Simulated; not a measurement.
# Cs2Br6Ni2, r2SCAN: a self-consistent calculation at fixed positions

Program: an electronic-structure code (development build), plane waves with its own PAW datasets. The cell is a crystal's, with a point defect. It was generated, and needn't be a real material.

## Input

Lengths are in Å, energies in eV and positions fractional. Keys for the starting density, mixing and convergence are left out.

```yaml
crystal:
  lattice:
    - [7.362103, -0.346335, -0.184061]
    - [-3.980987, 6.07498, -0.028071]
    - [-0.153623, -0.115748, 6.164519]
  atoms:
    - { symbol: Cs, position: [0.356158, 0.680727, 0.747511] }
    - { symbol: Cs, position: [0.672866, 0.336364, 0.241793] }
    - { symbol: Br, position: [0.995881, 0.026805, 0.972201] }
    - { symbol: Ni, position: [0.986114, 0.985577, 0.480054] }
    - { symbol: Br, position: [0.158413, 0.303477, 0.211293] }
    - { symbol: Br, position: [0.850766, 0.176779, 0.733173] }
    - { symbol: Br, position: [0.674373, 0.835182, 0.248044] }
    - { symbol: Ni, position: [0.845695, 0.698913, 0.735169] }
    - { symbol: Br, position: [0.122223, 0.814556, 0.218778] }
    - { symbol: Br, position: [0.323128, 0.167463, 0.774456] }
kpoints:
  mp_grid: { grid: [3, 3, 3], shift: [0.0, 0.5, 0.5] }
magnetization:
  spin_polarized: false
scf:
  occupations: { method: gaussian, width: 0.0749 }
  lower_state_search: "off"
hamiltonian:
  pseudopotentials: { kind: paw }
  xc: r2scan
basis:
  ecutwfc: 500
```

## Result

- Free energy: -39818.0530 eV per cell, -3981.8053 eV per atom (its zero depends on the PAW datasets)
- Energy extrapolated to zero smearing: -39818.0397 eV per cell
- Valence electrons: 96
- k-points at the start of the run: 14
- Spin: not polarised

Electrons near each atom are the smooth valence density's integral over a sphere (radii in Å: Cs 1.40, Br 1.40, Ni 1.38). The spheres may overlap, only waves up to 11 Å⁻¹ are summed, and the values aren't ionic charges.

| Atom | Electrons |
|---|---|
| Cs 1 | 6.71 |
| Cs 2 | 6.71 |
| Br 3 | 6.70 |
| Ni 4 | 17.55 |
| Br 5 | 6.41 |
| Br 6 | 6.23 |
| Br 7 | 6.24 |
| Ni 8 | 17.29 |
| Br 9 | 6.18 |
| Br 10 | 6.20 |

Long-wave Fourier components of the smooth valence density, as the integral over the cell of the density times exp(-iG·r), in electrons:

| h k l | d, Å | Re | Im |
|---|---|---|---|
| 1 -1 0 | 6.515 | 31.0 | -7.71 |
| 0 0 1 | 6.154 | -9.63 | 9.95 |
| 1 0 0 | 5.959 | 29.6 | 11.8 |
| 0 1 0 | 5.877 | 19.0 | 11.6 |
| 1 -1 -1 | 4.527 | -17.1 | -4.66 |
| 1 0 -1 | 4.426 | -4.80 | -8.69 |
| 1 -1 1 | 4.423 | -5.08 | 6.25 |
| 0 1 -1 | 4.344 | 0.78 | -0.24 |
| 0 1 1 | 4.162 | -21.8 | -8.00 |
| 1 0 1 | 4.149 | -17.9 | -0.56 |
| 2 -1 0 | 3.664 | 29.9 | 0.18 |
| 1 -2 0 | 3.607 | 8.51 | -3.82 |
| 1 1 0 | 3.321 | 6.93 | 5.18 |
| 2 -2 0 | 3.257 | 1.79 | -9.69 |

This state isn't known to be the ground state. Spin polarisation was switched off, and a magnetic state may lie much lower.
